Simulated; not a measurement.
# Nb5Ni4P4, r2SCAN: a self-consistent calculation at fixed positions

Program: an electronic-structure code (development build), plane waves with its own PAW datasets. The cell matches entry 1519037 of the Crystallography Open Database, at 0.988 times its volume per atom.

## Input

Lengths are in Å, energies in eV and positions fractional. Keys for the starting density, mixing and convergence are left out.

```yaml
crystal:
  lattice:
    - [-4.94444827, 4.94444827, 1.75478521]
    - [4.94444827, -4.94444827, 1.75478521]
    - [4.94444827, 4.94444827, -1.75478521]
  atoms:
    - { symbol: Nb, position: [0.5, 0.5, 0.0] }
    - { symbol: Nb, position: [0.1303, 0.1953, 0.3256] }
    - { symbol: Nb, position: [0.1953, 0.8697, 0.065] }
    - { symbol: Nb, position: [0.8697, 0.8047, 0.6744] }
    - { symbol: Nb, position: [0.8047, 0.1303, 0.935] }
    - { symbol: Ni, position: [0.391, 0.0853, 0.4763] }
    - { symbol: Ni, position: [0.0853, 0.609, 0.6943] }
    - { symbol: Ni, position: [0.609, 0.9147, 0.5237] }
    - { symbol: Ni, position: [0.9147, 0.391, 0.3057] }
    - { symbol: P, position: [0.2409, 0.442, 0.6829] }
    - { symbol: P, position: [0.442, 0.7591, 0.2011] }
    - { symbol: P, position: [0.7591, 0.558, 0.3171] }
    - { symbol: P, position: [0.558, 0.2409, 0.7989] }
kpoints:
  mp_grid: { grid: [5, 5, 3], shift: [0.5, 0.5, 0.0] }
magnetization:
  spin_polarized: false
scf:
  occupations: { method: fermi_dirac }
  lower_state_search: "off"
hamiltonian:
  pseudopotentials: { kind: paw }
  xc: r2scan
basis:
  ecutwfc: 500
```

## Result

- Free energy: -49248.0884 eV per cell, -3788.3145 eV per atom (its zero depends on the PAW datasets)
- Energy extrapolated to zero smearing: -49248.0003 eV per cell
- Valence electrons: 157
- k-points at the start of the run: 38
- Spin: not polarised

Electrons near each atom are the smooth valence density's integral over a sphere (radii in Å: Nb 1.40, Ni 1.38, P 1.39). The spheres may overlap, only waves up to 11 Å⁻¹ are summed, and the values aren't ionic charges.

| Atom | Electrons |
|---|---|
| Nb 1 | 11.64 |
| Nb 2 | 11.48 |
| Nb 3 | 11.48 |
| Nb 4 | 11.48 |
| Nb 5 | 11.48 |
| Ni 6 | 18.34 |
| Ni 7 | 18.34 |
| Ni 8 | 18.34 |
| Ni 9 | 18.34 |
| P 10 | 5.41 |
| P 11 | 5.41 |
| P 12 | 5.41 |
| P 13 | 5.41 |

Long-wave Fourier components of the smooth valence density, as its integral over the cell times exp(-iG·r), in electrons:

| h k l | d, Å | Re | Im |
|---|---|---|---|
| 0 0 1 | 6.992 | -24.3 | 0.00 |
| 1 -1 0 | 6.992 | -24.3 | 0.00 |
| 1 -1 -1 | 4.944 | 13.4 | 0.00 |
| 1 -1 1 | 4.944 | 13.4 | 0.00 |
| 0 0 2 | 3.496 | 8.26 | 0.00 |
| 2 -2 0 | 3.496 | 8.26 | 0.00 |
| 0 1 0 | 3.308 | 6.50 | 0.00 |
| 0 1 -1 | 3.308 | 6.50 | 0.00 |
| 1 0 0 | 3.308 | 6.50 | 0.00 |
| 1 0 -1 | 3.308 | 6.50 | 0.00 |
| 1 -1 2 | 3.127 | 3.71 | 0.00 |
| 1 -1 -2 | 3.127 | 11.5 | 0.00 |
| 2 -2 1 | 3.127 | 11.5 | 0.00 |
| 2 -2 -1 | 3.127 | 3.71 | 0.00 |

This state isn't known to be the ground state.
